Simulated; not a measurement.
# Eu2Cl4, LDA +U: a self-consistent calculation at fixed positions

Program: an electronic-structure code (development build), plane waves with its own PAW datasets. The cell is a known structure type with other elements put in, at an estimated volume. It was generated, and needn't be a real material.

## Input

Lengths are in Å, energies in eV and positions fractional. Keys for the starting density, mixing and convergence are left out.

```yaml
crystal:
  lattice:
    - [3.49653766, 3.49653766, 0.0]
    - [-3.49653766, 3.49653766, 0.0]
    - [0.0, 0.0, 6.99307532]
  atoms:
    - { symbol: Eu, position: [0.0, 0.0, 0.0], spin: 7.0 }
    - { symbol: Eu, position: [0.5, 0.5, 0.5], spin: 7.0 }
    - { symbol: Cl, position: [0.5, 0.0, 0.25] }
    - { symbol: Cl, position: [0.0, 0.5, 0.75] }
    - { symbol: Cl, position: [0.5, 0.0, 0.75] }
    - { symbol: Cl, position: [0.0, 0.5, 0.25] }
kpoints:
  mp_grid: { grid: [4, 4, 3], shift: [0.0, 0.0, 0.0] }
magnetization:
  spin_polarized: true
scf:
  occupations: { method: fermi_dirac }
hamiltonian:
  pseudopotentials: { kind: paw }
  xc: lda
  hubbard:
    projectors: all-electron-ortho-atomic
    sites: [{ species: Eu, l: f, u_eff: 6.42 }]
basis:
  ecutwfc: 420
```

## Result

- Free energy: -21321.5195 eV per cell, -3553.5866 eV per atom (its zero depends on the PAW datasets)
- Energy extrapolated to zero smearing: -21321.5195 eV per cell
- Valence electrons: 62
- k-points at the start of the run: 12
- Spin: collinear
- Total spin moment of the cell: about 14.0 μB

Electrons near each atom are the smooth valence density's integral over a sphere (radii in Å: Eu 1.40, Cl 1.28). The spheres may overlap, only waves up to 11 Å⁻¹ are summed, and the values aren't ionic charges. The spin moments are the program's own, from other spheres that don't overlap.

| Atom | Electrons | Spin moment, μB |
|---|---|---|
| Eu 1 | 14.78 | 6.90 |
| Eu 2 | 14.78 | 6.90 |
| Cl 3 | 6.21 | -0.02 |
| Cl 4 | 6.21 | -0.02 |
| Cl 5 | 6.21 | -0.02 |
| Cl 6 | 6.21 | -0.02 |

Long-wave Fourier components of the smooth valence density, as the integral over the cell of the density times exp(-iG·r), in electrons:

| h k l | d, Å | Re | Im |
|---|---|---|---|
| 0 1 1 | 4.037 | 24.1 | 0.00 |
| 0 1 -1 | 4.037 | 24.1 | 0.00 |
| 1 0 1 | 4.037 | 24.1 | 0.00 |
| 1 0 -1 | 4.037 | 24.1 | 0.00 |
| 0 0 2 | 3.497 | 4.96 | 0.00 |
| 1 1 0 | 3.497 | 4.96 | 0.00 |
| 1 -1 0 | 3.497 | 4.96 | 0.00 |
| 0 2 0 | 2.472 | 26.3 | 0.00 |
| 1 1 2 | 2.472 | 26.3 | 0.00 |
| 1 1 -2 | 2.472 | 26.3 | 0.00 |
| 1 -1 2 | 2.472 | 26.3 | 0.00 |
| 1 -1 -2 | 2.472 | 26.3 | 0.00 |
| 2 0 0 | 2.472 | 26.3 | 0.00 |
| 0 1 3 | 2.108 | 13.2 | 0.00 |

This state isn't known to be the ground state.
